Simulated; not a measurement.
# CaMg2Sb2, PBEsol: a self-consistent calculation at fixed positions

Program: an electronic-structure code (development build), plane waves with its own PAW datasets. The cell is strained, with displaced atoms. It was generated, and needn't be a real material.

## Input

Lengths are in Å, energies in eV and positions fractional. Keys for the starting density, mixing and convergence are left out.

```yaml
crystal:
  lattice:
    - [4.857667, 0.066901, 0.038963]
    - [-2.370895, 4.113803, -0.029778]
    - [0.063378, -0.019339, 7.78597]
  atoms:
    - { symbol: Ca, position: [0.00329, 0.998586, 0.002068] }
    - { symbol: Mg, position: [0.326794, 0.667888, 0.629225] }
    - { symbol: Mg, position: [0.662344, 0.332364, 0.367931] }
    - { symbol: Sb, position: [0.333944, 0.66186, 0.24986] }
    - { symbol: Sb, position: [0.673746, 0.34145, 0.747227] }
kpoints:
  mp_grid: { grid: [4, 4, 3], shift: [0.5, 0.0, 0.0] }
magnetization:
  spin_polarized: false
scf:
  occupations: { method: fermi_dirac }
  lower_state_search: "off"
hamiltonian:
  pseudopotentials: { kind: paw }
  xc: pbesol
basis:
  ecutwfc: 420
```

## Result

- Free energy: -18437.3872 eV per cell, -3687.4774 eV per atom (its zero depends on the PAW datasets)
- Energy extrapolated to zero smearing: -18437.3870 eV per cell
- Valence electrons: 60
- k-points at the start of the run: 24
- Spin: not polarised

Electrons near each atom are the smooth valence density's integral over a sphere (radii in Å: Ca 1.40, Mg 1.40, Sb 1.40). The spheres may overlap, only waves up to 11 Å⁻¹ are summed, and the values aren't ionic charges.

| Atom | Electrons |
|---|---|
| Ca 1 | 8.29 |
| Mg 2 | 8.81 |
| Mg 3 | 8.81 |
| Sb 4 | 13.21 |
| Sb 5 | 13.20 |

Long-wave Fourier components of the smooth valence density, as the integral over the cell of the density times exp(-iG·r), in electrons:

| h k l | d, Å | Re | Im |
|---|---|---|---|
| 0 0 1 | 7.785 | -4.02 | -0.22 |
| 1 0 0 | 4.242 | -11.9 | -0.15 |
| 0 1 0 | 4.146 | -12.9 | 0.20 |
| 1 -1 0 | 4.140 | -12.0 | -0.34 |
| 0 0 2 | 3.893 | -16.0 | -0.59 |
| 1 0 1 | 3.743 | 3.10 | 0.70 |
| 1 0 -1 | 3.707 | 20.3 | -0.78 |
| 1 -1 1 | 3.681 | 20.5 | -0.55 |
| 0 1 -1 | 3.667 | 3.83 | 0.34 |
| 0 1 1 | 3.651 | 19.4 | -0.08 |
| 1 -1 -1 | 3.631 | 3.27 | 0.69 |
| 1 0 2 | 2.885 | 2.40 | -0.91 |
| 1 -1 2 | 2.860 | 25.6 | 0.39 |
| 1 0 -2 | 2.852 | 25.7 | -0.09 |

This state isn't known to be the ground state.
